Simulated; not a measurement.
# Ag3Br3Cd2Ge2, r2SCAN: a self-consistent calculation at fixed positions

Program: an electronic-structure code (development build), plane waves with its own PAW datasets. The cell is a stack of two films. It was generated, and needn't be a real material.

## Input

Lengths are in Å, energies in eV and positions fractional. Keys for the starting density, mixing and convergence are left out.

```yaml
crystal:
  lattice:
    - [4.066515, -0.009123, 0.000931]
    - [2.041158, -3.560313, 0.007978]
    - [0.003914, -0.036468, 17.498227]
  atoms:
    - { symbol: Ag, position: [0.014631, 0.099124, 0.136469] }
    - { symbol: Ag, position: [0.250605, 0.402369, 0.299702] }
    - { symbol: Ag, position: [0.675776, 0.754966, 0.492493] }
    - { symbol: Br, position: [0.324735, 0.416455, 0.051273] }
    - { symbol: Br, position: [0.77835, 0.744441, 0.22257] }
    - { symbol: Br, position: [0.930511, 0.195377, 0.400191] }
    - { symbol: Cd, position: [0.425586, 0.990013, 0.627393] }
    - { symbol: Cd, position: [0.846258, 0.291405, 0.844436] }
    - { symbol: Ge, position: [0.810037, 0.280052, 0.675389] }
    - { symbol: Ge, position: [0.111779, 0.62995, 0.891959] }
kpoints:
  mp_grid: { grid: [5, 5, 1], shift: [0.0, 0.0, 0.5] }
magnetization:
  spin_polarized: false
scf:
  occupations: { method: fermi_dirac }
  lower_state_search: "off"
hamiltonian:
  pseudopotentials: { kind: paw }
  xc: r2scan
basis:
  ecutwfc: 500
```

## Result

- Free energy: -56330.0745 eV per cell, -5633.0074 eV per atom (its zero depends on the PAW datasets)
- Energy extrapolated to zero smearing: -56330.0404 eV per cell
- Valence electrons: 146
- k-points at the start of the run: 13
- Spin: not polarised

Electrons near each atom are the smooth valence density's integral over a sphere (radii in Å: Ag 1.40, Br 1.40, Cd 1.40, Ge 1.40). The spheres may overlap, only waves up to 11 Å⁻¹ are summed, and the values aren't ionic charges.

| Atom | Electrons |
|---|---|
| Ag 1 | 18.00 |
| Ag 2 | 18.25 |
| Ag 3 | 17.96 |
| Br 4 | 6.08 |
| Br 5 | 6.46 |
| Br 6 | 6.18 |
| Cd 7 | 19.01 |
| Cd 8 | 18.96 |
| Ge 9 | 12.93 |
| Ge 10 | 12.86 |

Long-wave Fourier components of the smooth valence density, as its integral over the cell times exp(-iG·r), in electrons:

| h k l | d, Å | Re | Im |
|---|---|---|---|
| 0 0 1 | 17.498 | -8.27 | 5.74 |
| 0 0 2 | 8.749 | -10.9 | -4.70 |
| 0 0 3 | 5.833 | -12.7 | 18.2 |
| 0 0 4 | 4.375 | -35.5 | -0.89 |
| 0 1 0 | 3.556 | 0.14 | -20.0 |
| 1 1 0 | 3.537 | -6.25 | -16.1 |
| 1 0 0 | 3.523 | 17.0 | 7.67 |
| 0 0 5 | 3.500 | -32.4 | -32.4 |
| 0 1 1 | 3.487 | -7.01 | -9.33 |
| 0 1 -1 | 3.482 | -13.9 | -17.0 |
| 1 1 1 | 3.469 | 45.6 | 20.0 |
| 1 1 -1 | 3.465 | 11.8 | 2.82 |
| 1 0 -1 | 3.455 | 49.1 | -4.55 |
| 1 0 1 | 3.453 | 9.44 | -17.1 |

This state isn't known to be the ground state.
